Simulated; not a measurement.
# RhS4, PBE: a self-consistent calculation at fixed positions

Program: an electronic-structure code (development build), plane waves with its own PAW datasets. The system is an isolated atom, molecule or cluster in a periodic box.

## Input

Lengths are in Å, energies in eV and positions fractional. Keys for the starting density, mixing and convergence are left out.

```yaml
crystal:
  lattice:
    - [12.015927, 0.0, 0.0]
    - [0.0, 12.015927, 0.0]
    - [0.0, 0.0, 12.015927]
  atoms:
    - { symbol: Rh, position: [0.5, 0.5, 0.5], spin: 1 }
    - { symbol: S, position: [0.604685215, 0.604685215, 0.604685215] }
    - { symbol: S, position: [0.604685215, 0.395314785, 0.395314785] }
    - { symbol: S, position: [0.395314785, 0.604685215, 0.395314785] }
    - { symbol: S, position: [0.395314785, 0.395314785, 0.604685215] }
kpoints:
  mp_grid: { grid: [1, 1, 1], shift: [0.0, 0.0, 0.0] }
magnetization:
  spin_polarized: true
scf:
  occupations: { method: fermi_dirac }
hamiltonian:
  pseudopotentials: { kind: paw }
  xc: pbe
basis:
  ecutwfc: 420
```

## Result

- Free energy: -10007.4900 eV per cell, -2001.4980 eV per atom (its zero depends on the PAW datasets)
- Energy extrapolated to zero smearing: -10007.3707 eV per cell
- Valence electrons: 41
- k-points at the start of the run: 1 (the crystal's symmetry wasn't imposed)
- Spin: collinear
- Total spin moment of the cell: about 0.3 μB

Electrons near each atom are the smooth valence density's integral over a sphere (radii in Å: Rh 1.40, S 1.32). The spheres may overlap, only waves up to 11 Å⁻¹ are summed, and the values aren't ionic charges. The spin moments are the program's own, from other spheres that don't overlap.

| Atom | Electrons | Spin moment, μB |
|---|---|---|
| Rh 1 | 16.61 | 0.07 |
| S 2 | 5.12 | 0.10 |
| S 3 | 5.12 | 0.11 |
| S 4 | 5.12 | 0.11 |
| S 5 | 5.12 | -0.21 |

Long-wave Fourier components of the smooth valence density, as its integral over the cell times exp(-iG·r), in electrons:

| h k l | d, Å | Re | Im |
|---|---|---|---|
| 0 0 1 | 12.016 | -34.4 | 0.00 |
| 0 1 0 | 12.016 | -34.4 | 0.00 |
| 1 0 0 | 12.016 | -34.4 | 0.00 |
| 0 1 1 | 8.496 | 29.3 | 0.00 |
| 0 1 -1 | 8.496 | 29.3 | 0.00 |
| 1 0 1 | 8.496 | 29.3 | 0.00 |
| 1 0 -1 | 8.496 | 29.3 | 0.00 |
| 1 1 0 | 8.496 | 29.3 | 0.00 |
| 1 -1 0 | 8.496 | 29.3 | 0.00 |
| 1 1 1 | 6.937 | -25.4 | -4.57 |
| 1 1 -1 | 6.937 | -25.4 | 4.58 |
| 1 -1 1 | 6.937 | -25.4 | 4.57 |
| 1 -1 -1 | 6.937 | -25.4 | -4.57 |
| 0 0 2 | 6.008 | 19.8 | 0.00 |

This state isn't known to be the ground state.
